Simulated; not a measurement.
# MoBaFe2O5, PBE: a self-consistent calculation at fixed positions

Program: an electronic-structure code (development build), plane waves with its own PAW datasets. The cell is a known structure type with other elements put in, then strained and with its atoms displaced. It was generated, and needn't be a real material.

## Input

Lengths are in Å, energies in eV and positions fractional. Keys for the starting density, mixing and convergence are left out.

```yaml
crystal:
  lattice:
    - [3.813233, -0.0946, -0.085307]
    - [-0.094248, 3.793791, 0.063537]
    - [-0.164206, 0.122758, 7.41128]
  atoms:
    - { symbol: Mo, position: [0.988454, 0.012854, 0.505918] }
    - { symbol: Ba, position: [0.026889, 0.001515, 0.976062] }
    - { symbol: Fe, position: [0.515748, 0.523945, 0.234744] }
    - { symbol: Fe, position: [0.48475, 0.501667, 0.744866] }
    - { symbol: O, position: [0.528258, 0.50775, 0.005954] }
    - { symbol: O, position: [0.506342, 0.987985, 0.305646] }
    - { symbol: O, position: [0.509482, 0.965891, 0.696831] }
    - { symbol: O, position: [0.012734, 0.484056, 0.316804] }
    - { symbol: O, position: [0.974327, 0.459926, 0.729829] }
kpoints:
  mp_grid: { grid: [5, 5, 3], shift: [0.0, 0.0, 0.5] }
magnetization:
  spin_polarized: false
scf:
  occupations: { method: fermi_dirac }
  lower_state_search: "off"
hamiltonian:
  pseudopotentials: { kind: paw }
  xc: pbe
basis:
  ecutwfc: 420
```

## Result

- Free energy: -22701.4432 eV per cell, -2522.3826 eV per atom (its zero depends on the PAW datasets)
- Energy extrapolated to zero smearing: -22701.2610 eV per cell
- Valence electrons: 86
- k-points at the start of the run: 38
- Spin: not polarised

Electrons near each atom are the smooth valence density's integral over a sphere (radii in Å: Mo 1.40, Ba 1.40, Fe 1.40, O 0.95). The spheres may overlap, only waves up to 11 Å⁻¹ are summed, and the values aren't ionic charges.

| Atom | Electrons |
|---|---|
| Mo 1 | 12.16 |
| Ba 2 | 7.52 |
| Fe 3 | 16.86 |
| Fe 4 | 16.78 |
| O 5 | 5.79 |
| O 6 | 5.63 |
| O 7 | 5.69 |
| O 8 | 5.60 |
| O 9 | 5.69 |

Long-wave Fourier components of the smooth valence density, as its integral over the cell times exp(-iG·r), in electrons:

| h k l | d, Å | Re | Im |
|---|---|---|---|
| 0 0 1 | 7.403 | -4.58 | 2.02 |
| 1 0 0 | 3.807 | -16.1 | 1.66 |
| 0 1 0 | 3.789 | -16.0 | 1.16 |
| 0 0 2 | 3.701 | -22.1 | -0.24 |
| 1 0 -1 | 3.447 | -10.5 | -1.85 |
| 0 1 1 | 3.417 | -8.67 | 1.57 |
| 0 1 -1 | 3.330 | -12.3 | 0.39 |
| 1 0 1 | 3.328 | -7.88 | 0.95 |
| 1 -1 0 | 2.753 | 19.0 | 4.58 |
| 1 0 -2 | 2.713 | 25.3 | -5.28 |
| 0 1 2 | 2.691 | 27.2 | -0.29 |
| 1 -1 -1 | 2.627 | 6.41 | -3.03 |
| 1 1 0 | 2.623 | 18.0 | -5.62 |
| 0 1 -2 | 2.607 | 25.0 | -3.05 |

This state isn't known to be the ground state.
